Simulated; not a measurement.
# I6Cr2Cs2Br, PBEsol +U: a self-consistent calculation at fixed positions

Program: an electronic-structure code (development build), plane waves with its own PAW datasets. The cell is a crystal's, with a point defect. It was generated, and needn't be a real material.

## Input

Lengths are in Å, energies in eV and positions fractional. Keys for the starting density, mixing and convergence are left out.

```yaml
crystal:
  lattice:
    - [3.99451, 7.063363, -0.086757]
    - [-4.04059, 7.089968, -0.127468]
    - [0.033804, -0.102698, 6.70066]
  atoms:
    - { symbol: I, position: [0.163128, 0.161195, 0.255263] }
    - { symbol: I, position: [0.838611, 0.32459, 0.745723] }
    - { symbol: I, position: [0.675816, 0.161853, 0.252726] }
    - { symbol: I, position: [0.832687, 0.839659, 0.746745] }
    - { symbol: I, position: [0.163628, 0.670514, 0.246715] }
    - { symbol: I, position: [0.327558, 0.838381, 0.744179] }
    - { symbol: Cr, position: [0.999044, 0.003755, 0.997753] }
    - { symbol: Cr, position: [0.999767, 0.999144, 0.498957] }
    - { symbol: Cs, position: [0.335959, 0.330025, 0.748464] }
    - { symbol: Cs, position: [0.66705, 0.664499, 0.25707] }
    - { symbol: Br, position: [0.555979, 0.876486, 0.772667] }
kpoints:
  mp_grid: { grid: [3, 3, 3], shift: [0.5, 0.0, 0.5] }
magnetization:
  spin_polarized: false
scf:
  occupations: { method: fermi_dirac }
  lower_state_search: "off"
hamiltonian:
  pseudopotentials: { kind: paw }
  xc: pbesol
  hubbard:
    projectors: all-electron-ortho-atomic
    sites: [{ species: Cr, l: d, u_eff: 1.7 }]
basis:
  ecutwfc: 420
```

## Result

- Free energy: -65192.1701 eV per cell, -5926.5609 eV per atom (its zero depends on the PAW datasets)
- Energy extrapolated to zero smearing: -65192.0664 eV per cell
- Valence electrons: 155
- k-points at the start of the run: 14
- Spin: not polarised

Electrons near each atom are the smooth valence density's integral over a sphere (radii in Å: I 1.40, Cr 1.40, Cs 1.40, Br 1.40). The spheres may overlap, only waves up to 11 Å⁻¹ are summed, and the values aren't ionic charges.

| Atom | Electrons |
|---|---|
| I 1 | 15.11 |
| I 2 | 15.12 |
| I 3 | 15.12 |
| I 4 | 15.52 |
| I 5 | 15.11 |
| I 6 | 15.64 |
| Cr 7 | 13.03 |
| Cr 8 | 13.07 |
| Cs 9 | 6.68 |
| Cs 10 | 6.67 |
| Br 11 | 7.28 |

Eigenvalues of the Hubbard occupation matrices (for one spin):

- Cr 7 3d: 0.19 0.21 0.41 0.90 0.93
- Cr 8 3d: 0.20 0.21 0.40 0.91 0.93

Long-wave Fourier components of the smooth valence density, as its integral over the cell times exp(-iG·r), in electrons:

| h k l | d, Å | Re | Im |
|---|---|---|---|
| 1 1 0 | 7.074 | 30.7 | -2.75 |
| 0 1 0 | 7.006 | 40.9 | 3.30 |
| 1 0 0 | 6.968 | 30.6 | 2.40 |
| 0 0 1 | 6.698 | -1.26 | 5.58 |
| 1 1 -1 | 4.939 | -15.5 | 5.28 |
| 0 1 -1 | 4.900 | 15.6 | -3.60 |
| 1 0 -1 | 4.844 | 14.0 | 4.80 |
| 1 0 1 | 4.814 | -15.1 | -4.90 |
| 1 1 1 | 4.792 | 14.3 | -4.08 |
| 0 1 1 | 4.785 | -15.7 | 4.49 |
| 1 2 0 | 4.079 | 4.78 | -5.06 |
| 2 1 0 | 4.056 | 10.6 | 0.23 |
| 1 -1 0 | 4.017 | 4.47 | 4.93 |
| 2 2 0 | 3.537 | -16.0 | 2.24 |

This state isn't known to be the ground state.
